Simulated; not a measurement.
# BaB2OsO5, PBEsol: a self-consistent calculation at fixed positions

Program: an electronic-structure code (development build), plane waves with its own PAW datasets. The cell is a known structure type with other elements put in, at an estimated volume. It was generated, and needn't be a real material.

## Input

Lengths are in Å, energies in eV and positions fractional. Keys for the starting density, mixing and convergence are left out.

```yaml
crystal:
  lattice:
    - [0.0, 5.201721, 0.0]
    - [3.368828, 0.0, 0.0]
    - [1.684414, 2.600861, -5.164938]
  atoms:
    - { symbol: Ba, position: [0.0, 0.0, 0.0] }
    - { symbol: B, position: [0.7036, 0.2036, 0.5928] }
    - { symbol: B, position: [0.2964, 0.7964, 0.4072] }
    - { symbol: Os, position: [0.5, 0.5, 0.0] }
    - { symbol: O, position: [0.5, 0.0, 0.0] }
    - { symbol: O, position: [0.109, 0.351, 0.298] }
    - { symbol: O, position: [0.593, 0.351, 0.298] }
    - { symbol: O, position: [0.891, 0.649, 0.702] }
    - { symbol: O, position: [0.407, 0.649, 0.702] }
kpoints:
  mp_grid: { grid: [4, 6, 4], shift: [0.0, 0.0, 0.5] }
magnetization:
  spin_polarized: false
scf:
  occupations: { method: gaussian, width: 0.106 }
  lower_state_search: "off"
hamiltonian:
  pseudopotentials: { kind: paw }
  xc: pbesol
basis:
  ecutwfc: 420
```

## Result

- Free energy: -20210.1638 eV per cell, -2245.5738 eV per atom (its zero depends on the PAW datasets)
- Energy extrapolated to zero smearing: -20210.1503 eV per cell
- Valence electrons: 62
- k-points at the start of the run: 32
- Spin: not polarised

Electrons near each atom are the smooth valence density's integral over a sphere (radii in Å: Ba 1.40, B 1.15, Os 1.40, O 0.95). The spheres may overlap, only waves up to 11 Å⁻¹ are summed, and the values aren't ionic charges.

| Atom | Electrons |
|---|---|
| Ba 1 | 7.62 |
| B 2 | 2.11 |
| B 3 | 2.11 |
| Os 4 | 17.15 |
| O 5 | 6.28 |
| O 6 | 5.63 |
| O 7 | 5.63 |
| O 8 | 5.63 |
| O 9 | 5.63 |

Long-wave Fourier components of the smooth valence density, as its integral over the cell times exp(-iG·r), in electrons:

| h k l | d, Å | Re | Im |
|---|---|---|---|
| 0 0 1 | 5.165 | 14.9 | 0.00 |
| 1 0 0 | 4.646 | -13.1 | 0.00 |
| 1 0 1 | 4.646 | -13.1 | 0.00 |
| 0 1 0 | 3.203 | -11.4 | 0.00 |
| 0 1 1 | 3.203 | -11.4 | 0.00 |
| 1 0 2 | 2.871 | -7.22 | 0.00 |
| 1 0 -1 | 2.871 | -7.22 | 0.00 |
| 1 1 1 | 2.828 | 6.18 | 0.00 |
| 1 -1 0 | 2.828 | 6.18 | 0.00 |
| 2 0 1 | 2.601 | -0.16 | 0.00 |
| 0 0 2 | 2.583 | 1.63 | 0.00 |
| 1 1 2 | 2.480 | 6.59 | 0.00 |
| 1 -1 1 | 2.480 | 6.58 | 0.00 |
| 1 1 0 | 2.480 | 6.58 | 0.00 |

This state isn't known to be the ground state.
